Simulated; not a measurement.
# Ba4Mg8, PBE: a self-consistent calculation at fixed positions

Program: an electronic-structure code (development build), plane waves with its own PAW datasets. The cell is a slab in vacuum. It was generated, and needn't be a real material.

## Input

Lengths are in Å, energies in eV and positions fractional. Keys for the starting density, mixing and convergence are left out.

```yaml
crystal:
  lattice:
    - [6.765771, 0.0, 0.0]
    - [0.483888, -10.862749, 0.0]
    - [0.0, 0.0, 13.801985]
  atoms:
    - { symbol: Ba, position: [0.62083, 0.044623, 0.036843] }
    - { symbol: Ba, position: [0.122734, 0.562209, 0.182743] }
    - { symbol: Ba, position: [0.622708, 0.442986, 0.042703] }
    - { symbol: Ba, position: [0.117674, 0.951944, 0.182076] }
    - { symbol: Mg, position: [0.130291, 0.254813, 0.030691] }
    - { symbol: Mg, position: [0.381535, 0.763459, 0.385802] }
    - { symbol: Mg, position: [0.379767, 0.258962, 0.251944] }
    - { symbol: Mg, position: [0.612626, 0.765966, 0.185164] }
    - { symbol: Mg, position: [0.871999, 0.265909, 0.24684] }
    - { symbol: Mg, position: [0.857832, 0.771893, 0.385835] }
    - { symbol: Mg, position: [0.61776, 0.006666, 0.319753] }
    - { symbol: Mg, position: [0.614815, 0.508278, 0.322948] }
kpoints:
  mp_grid: { grid: [3, 2, 1], shift: [0.0, 0.5, 0.0] }
magnetization:
  spin_polarized: false
scf:
  occupations: { method: fermi_dirac }
  lower_state_search: "off"
hamiltonian:
  pseudopotentials: { kind: paw }
  xc: pbe
basis:
  ecutwfc: 420
```

## Result

- Free energy: -39184.5970 eV per cell, -3265.3831 eV per atom (its zero depends on the PAW datasets)
- Energy extrapolated to zero smearing: -39184.3647 eV per cell
- Valence electrons: 120
- k-points at the start of the run: 3
- Spin: not polarised

Electrons near each atom are the smooth valence density's integral over a sphere (radii in Å: Ba 1.40, Mg 1.40). The spheres may overlap, only waves up to 11 Å⁻¹ are summed, and the values aren't ionic charges.

| Atom | Electrons |
|---|---|
| Ba 1 | 7.32 |
| Ba 2 | 7.33 |
| Ba 3 | 7.32 |
| Ba 4 | 7.34 |
| Mg 5 | 8.72 |
| Mg 6 | 8.74 |
| Mg 7 | 8.74 |
| Mg 8 | 8.80 |
| Mg 9 | 8.74 |
| Mg 10 | 8.74 |
| Mg 11 | 8.76 |
| Mg 12 | 8.73 |

Long-wave Fourier components of the smooth valence density, as its integral over the cell times exp(-iG·r), in electrons:

| h k l | d, Å | Re | Im |
|---|---|---|---|
| 0 0 1 | 13.802 | 16.1 | -82.7 |
| 0 1 0 | 10.863 | 1.81 | 0.41 |
| 0 1 1 | 8.536 | 3.42 | -23.3 |
| 0 1 -1 | 8.536 | -5.25 | -21.7 |
| 0 0 2 | 6.901 | -21.8 | 2.55 |
| 1 0 0 | 6.759 | -15.3 | 12.6 |
| 1 0 1 | 6.070 | 13.5 | 6.95 |
| 1 0 -1 | 6.070 | -5.05 | -15.2 |
| 1 1 0 | 5.857 | -7.20 | -5.76 |
| 0 1 2 | 5.825 | -12.4 | -0.18 |
| 0 1 -2 | 5.825 | 14.0 | -2.89 |
| 1 -1 0 | 5.628 | 5.89 | 8.04 |
| 0 2 0 | 5.431 | -13.0 | 7.10 |
| 1 1 1 | 5.392 | -7.56 | 0.06 |

This state isn't known to be the ground state.
